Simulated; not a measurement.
# I4GeAg, ωPBEh: a self-consistent calculation at fixed positions

Program: an electronic-structure code (development build), plane waves with its own PAW datasets. The cell is a known structure type with other elements put in, at an estimated volume. It was generated, and needn't be a real material.

## Input

Lengths are in Å, energies in eV and positions fractional. Keys for the starting density, mixing and convergence are left out.

```yaml
crystal:
  lattice:
    - [0.0, 6.16558, 0.0]
    - [6.16558, 0.0, 0.0]
    - [3.08279, 3.08279, -5.788854]
  atoms:
    - { symbol: I, position: [0.63705, 0.62495, 0.24778] }
    - { symbol: I, position: [0.37505, 0.88483, 0.75222] }
    - { symbol: I, position: [0.11517, 0.12727, 0.24778] }
    - { symbol: I, position: [0.87273, 0.36295, 0.75222] }
    - { symbol: Ge, position: [0.75, 0.25, 0.5] }
    - { symbol: Ag, position: [0.5, 0.5, 0.0] }
kpoints:
  mp_grid: { grid: [2, 2, 2], shift: [0, 0, 0] }
magnetization:
  spin_polarized: false
scf:
  occupations: { method: cold, width: 0.082 }
hamiltonian:
  pseudopotentials: { kind: paw }
  xc: wpbeh
basis:
  ecutwfc: 420
```

## Result

The hybrid ran on the mesh above. Its free energy and density were then corrected to a 4×4×3 mesh, by adding the change that a PBE run showed between the two meshes.

- Free energy: -41943.1758 eV per cell, -6990.5293 eV per atom (its zero depends on the PAW datasets)
- Valence electrons: 101
- k-points at the start of the run: 4
- Spin: not polarised

Electrons near each atom are the smooth valence density's integral over a sphere (radii in Å: I 1.40, Ge 1.40, Ag 1.40). The spheres may overlap, only waves up to 11 Å⁻¹ are summed, and the values aren't ionic charges.

| Atom | Electrons |
|---|---|
| I 1 | 15.15 |
| I 2 | 15.15 |
| I 3 | 15.15 |
| I 4 | 15.15 |
| Ge 5 | 12.90 |
| Ag 6 | 18.23 |

Long-wave Fourier components of the smooth valence density, as its integral over the cell times exp(-iG·r), in electrons:

| h k l | d, Å | Re | Im |
|---|---|---|---|
| 0 0 1 | 5.789 | 5.32 | 0.00 |
| 0 1 0 | 5.442 | -15.3 | -13.5 |
| 0 1 1 | 5.442 | -15.3 | 13.5 |
| 1 0 0 | 5.442 | -15.3 | 13.5 |
| 1 0 1 | 5.442 | -15.3 | -13.5 |
| 1 1 1 | 4.360 | 4.17 | 0.00 |
| 1 -1 0 | 4.360 | 4.17 | 0.00 |
| 1 1 0 | 3.483 | 24.3 | -45.3 |
| 1 1 2 | 3.483 | 24.3 | 45.3 |
| 1 -1 1 | 3.483 | 24.3 | -45.3 |
| 1 -1 -1 | 3.483 | 24.3 | 45.3 |
| 0 1 2 | 3.271 | -14.3 | -8.69 |
| 0 1 -1 | 3.271 | -14.3 | 8.69 |
| 1 0 2 | 3.271 | -14.3 | 8.69 |

This state isn't known to be the ground state.
